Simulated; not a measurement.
# Cd2Pd6B8, PBEsol: a self-consistent calculation at fixed positions

Program: an electronic-structure code (development build), plane waves with its own PAW datasets. The cell is a known structure type with other elements put in, at an estimated volume. It was generated, and needn't be a real material.

## Input

Lengths are in Å, energies in eV and positions fractional. Keys for the starting density, mixing and convergence are left out.

```yaml
crystal:
  lattice:
    - [5.642401, 0.0, 0.0]
    - [0.0, 5.642401, 0.0]
    - [0.0, 0.0, 5.642401]
  atoms:
    - { symbol: Cd, position: [0.0, 0.0, 0.0] }
    - { symbol: Cd, position: [0.5, 0.5, 0.5] }
    - { symbol: Pd, position: [0.25, 0.0, 0.5] }
    - { symbol: Pd, position: [0.5, 0.75, 0.0] }
    - { symbol: Pd, position: [0.75, 0.0, 0.5] }
    - { symbol: Pd, position: [0.5, 0.25, 0.0] }
    - { symbol: Pd, position: [0.0, 0.5, 0.75] }
    - { symbol: Pd, position: [0.0, 0.5, 0.25] }
    - { symbol: B, position: [0.25, 0.25, 0.25] }
    - { symbol: B, position: [0.25, 0.75, 0.75] }
    - { symbol: B, position: [0.75, 0.75, 0.25] }
    - { symbol: B, position: [0.75, 0.25, 0.75] }
    - { symbol: B, position: [0.75, 0.75, 0.75] }
    - { symbol: B, position: [0.75, 0.25, 0.25] }
    - { symbol: B, position: [0.25, 0.25, 0.75] }
    - { symbol: B, position: [0.25, 0.75, 0.25] }
kpoints:
  mp_grid: { grid: [3, 3, 3], shift: [0.0, 0.0, 0.0] }
magnetization:
  spin_polarized: false
scf:
  occupations: { method: fermi_dirac }
  lower_state_search: "off"
hamiltonian:
  pseudopotentials: { kind: paw }
  xc: pbesol
basis:
  ecutwfc: 420
```

## Result

- Free energy: -59011.7968 eV per cell, -3688.2373 eV per atom (its zero depends on the PAW datasets)
- Energy extrapolated to zero smearing: -59011.6720 eV per cell
- Valence electrons: 172
- k-points at the start of the run: 4
- Spin: not polarised

Electrons near each atom are the smooth valence density's integral over a sphere (radii in Å: Cd 1.40, Pd 1.40, B 1.15). The spheres may overlap, only waves up to 11 Å⁻¹ are summed, and the values aren't ionic charges.

| Atom | Electrons |
|---|---|
| Cd 1 | 19.05 |
| Cd 2 | 19.05 |
| Pd 3 | 18.05 |
| Pd 4 | 18.05 |
| Pd 5 | 18.05 |
| Pd 6 | 18.05 |
| Pd 7 | 18.05 |
| Pd 8 | 18.05 |
| B 9 | 3.12 |
| B 10 | 3.12 |
| B 11 | 3.12 |
| B 12 | 3.12 |
| B 13 | 3.12 |
| B 14 | 3.12 |
| B 15 | 3.12 |
| B 16 | 3.12 |

Long-wave Fourier components of the smooth valence density, as its integral over the cell times exp(-iG·r), in electrons:

| h k l | d, Å | Re | Im |
|---|---|---|---|
| 0 1 1 | 3.990 | 3.55 | 0.00 |
| 0 1 -1 | 3.990 | 3.55 | 0.00 |
| 1 0 1 | 3.990 | 3.55 | 0.00 |
| 1 0 -1 | 3.990 | 3.55 | 0.00 |
| 1 1 0 | 3.990 | 3.55 | 0.00 |
| 1 -1 0 | 3.990 | 3.55 | 0.00 |
| 0 0 2 | 2.821 | 38.2 | 0.00 |
| 0 2 0 | 2.821 | 38.2 | 0.00 |
| 2 0 0 | 2.821 | 38.2 | 0.00 |
| 0 1 2 | 2.523 | 39.5 | 0.00 |
| 0 1 -2 | 2.523 | 39.5 | 0.00 |
| 0 2 1 | 2.523 | -39.5 | 0.00 |
| 0 2 -1 | 2.523 | -39.5 | 0.00 |
| 1 0 2 | 2.523 | -39.5 | 0.00 |

This state isn't known to be the ground state.
